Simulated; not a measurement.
# BYbRh3, r2SCAN with spin-orbit coupling: a self-consistent calculation at fixed positions

Program: an electronic-structure code (development build), plane waves with its own PAW datasets. The cell matches entry 1511320 of the Crystallography Open Database, at 1.024 times its volume per atom.

## Input

Lengths are in Å, energies in eV and positions fractional. Keys for the starting density, mixing and convergence are left out.

```yaml
crystal:
  lattice:
    - [4.172688, 0.0, 0.0]
    - [0.0, 4.172688, 0.0]
    - [0.0, 0.0, 4.172688]
  atoms:
    - { symbol: B, position: [0.5, 0.5, 0.5] }
    - { symbol: Yb, position: [0.0, 0.0, 0.0], spin: 1, spin_axis: [0.0, 0.0, 1.0] }
    - { symbol: Rh, position: [0.0, 0.5, 0.5], spin: -1, spin_axis: [0.0, 0.0, 1.0] }
    - { symbol: Rh, position: [0.5, 0.0, 0.5], spin: 1, spin_axis: [0.0, 0.0, 1.0] }
    - { symbol: Rh, position: [0.5, 0.5, 0.0], spin: -1, spin_axis: [0.0, 0.0, 1.0] }
kpoints:
  mp_grid: { grid: [4, 4, 4], shift: [0.5, 0.5, 0.5] }
magnetization:
  noncollinear: true
  spin_orbit: true
scf:
  occupations: { method: fermi_dirac }
hamiltonian:
  pseudopotentials: { kind: paw_fr }
  xc: r2scan
basis:
  ecutwfc: 500
```

## Result

- Free energy: -33167.3062 eV per cell, -6633.4612 eV per atom (its zero depends on the PAW datasets)
- Energy extrapolated to zero smearing: -33167.2087 eV per cell
- Valence electrons: 78
- k-points at the start of the run: 8
- Spin: spinor wavefunctions
- Total spin moment of the cell: about (0.0, 0.0, 0.6) μB

Electrons near each atom are the smooth valence density's integral over a sphere (radii in Å: B 1.15, Yb 1.40, Rh 1.40). The spheres may overlap, only waves up to 11 Å⁻¹ are summed, and the values aren't ionic charges. The spin moments are the program's own, under a smooth weight round each atom that overlaps its neighbours', so an atom can show some of a neighbour's spin and they needn't add up to the total.

| Atom | Electrons | Spin moment (x, y, z), μB |
|---|---|---|
| B 1 | 3.46 | 0.00, 0.00, 0.00 |
| Yb 2 | 22.08 | 0.00, 0.00, 0.53 |
| Rh 3 | 16.49 | 0.00, 0.00, 0.02 |
| Rh 4 | 16.49 | 0.00, 0.00, 0.03 |
| Rh 5 | 16.49 | 0.00, 0.00, 0.03 |

Long-wave Fourier components of the smooth valence density, as its integral over the cell times exp(-iG·r), in electrons:

| h k l | d, Å | Re | Im |
|---|---|---|---|
| 0 0 1 | 4.173 | 3.98 | 0.00 |
| 0 1 0 | 4.173 | 3.98 | 0.00 |
| 1 0 0 | 4.173 | 3.98 | 0.00 |
| 0 1 1 | 2.950 | 6.90 | 0.00 |
| 0 1 -1 | 2.950 | 6.90 | 0.00 |
| 1 0 1 | 2.950 | 6.90 | 0.00 |
| 1 0 -1 | 2.950 | 6.90 | 0.00 |
| 1 1 0 | 2.950 | 6.89 | 0.00 |
| 1 -1 0 | 2.950 | 6.89 | 0.00 |
| 1 1 1 | 2.409 | 38.8 | 0.00 |
| 1 1 -1 | 2.409 | 38.8 | 0.00 |
| 1 -1 1 | 2.409 | 38.8 | 0.00 |
| 1 -1 -1 | 2.409 | 38.8 | 0.00 |
| 0 0 2 | 2.086 | 34.1 | 0.00 |

This state isn't known to be the ground state.
